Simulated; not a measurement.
# LaBi3, PBE: a self-consistent calculation at fixed positions

Program: an electronic-structure code (development build), plane waves with its own PAW datasets. The cell is a known structure type with other elements put in, then strained and with its atoms displaced. It was generated, and needn't be a real material.

## Input

Lengths are in Å, energies in eV and positions fractional. Keys for the starting density, mixing and convergence are left out.

```yaml
crystal:
  lattice:
    - [4.913908, 0.001391, 0.001967]
    - [0.001391, 4.89956, 0.001044]
    - [0.001967, 0.001044, 4.904929]
  atoms:
    - { symbol: La, position: [0.994935, 0.985374, 0.975285] }
    - { symbol: Bi, position: [0.009612, 0.5016, 0.509079] }
    - { symbol: Bi, position: [0.468354, 0.002946, 0.517043] }
    - { symbol: Bi, position: [0.50874, 0.496233, 0.002791] }
kpoints:
  mp_grid: { grid: [4, 4, 4], shift: [0.0, 0.0, 0.5] }
magnetization:
  spin_polarized: false
scf:
  occupations: { method: fermi_dirac }
  lower_state_search: "off"
hamiltonian:
  pseudopotentials: { kind: paw }
  xc: pbe
basis:
  ecutwfc: 420
```

## Result

- Free energy: -43441.7614 eV per cell, -10860.4403 eV per atom (its zero depends on the PAW datasets)
- Energy extrapolated to zero smearing: -43441.7244 eV per cell
- Valence electrons: 56
- k-points at the start of the run: 32
- Spin: not polarised

Electrons near each atom are the smooth valence density's integral over a sphere (radii in Å: La 1.40, Bi 1.40). The spheres may overlap, only waves up to 11 Å⁻¹ are summed, and the values aren't ionic charges.

| Atom | Electrons |
|---|---|
| La 1 | 8.24 |
| Bi 2 | 12.87 |
| Bi 3 | 12.88 |
| Bi 4 | 12.87 |

Long-wave Fourier components of the smooth valence density, as its integral over the cell times exp(-iG·r), in electrons:

| h k l | d, Å | Re | Im |
|---|---|---|---|
| 1 0 0 | 4.914 | -4.09 | -2.11 |
| 0 0 1 | 4.905 | -4.29 | 2.81 |
| 0 1 0 | 4.900 | -4.34 | 0.30 |
| 1 0 1 | 3.473 | -4.22 | 3.50 |
| 1 1 0 | 3.471 | -4.06 | -0.67 |
| 1 0 -1 | 3.470 | -4.65 | 2.46 |
| 1 -1 0 | 3.469 | -4.00 | -2.53 |
| 0 1 1 | 3.467 | -4.29 | 1.72 |
| 0 1 -1 | 3.466 | -4.16 | -1.09 |
| 1 1 1 | 2.834 | 25.5 | 0.25 |
| 1 -1 1 | 2.832 | 25.6 | -0.34 |
| 1 1 -1 | 2.832 | 25.4 | 1.77 |
| 1 -1 -1 | 2.832 | 25.2 | 1.17 |
| 2 0 0 | 2.457 | 20.4 | 1.12 |

This state isn't known to be the ground state.
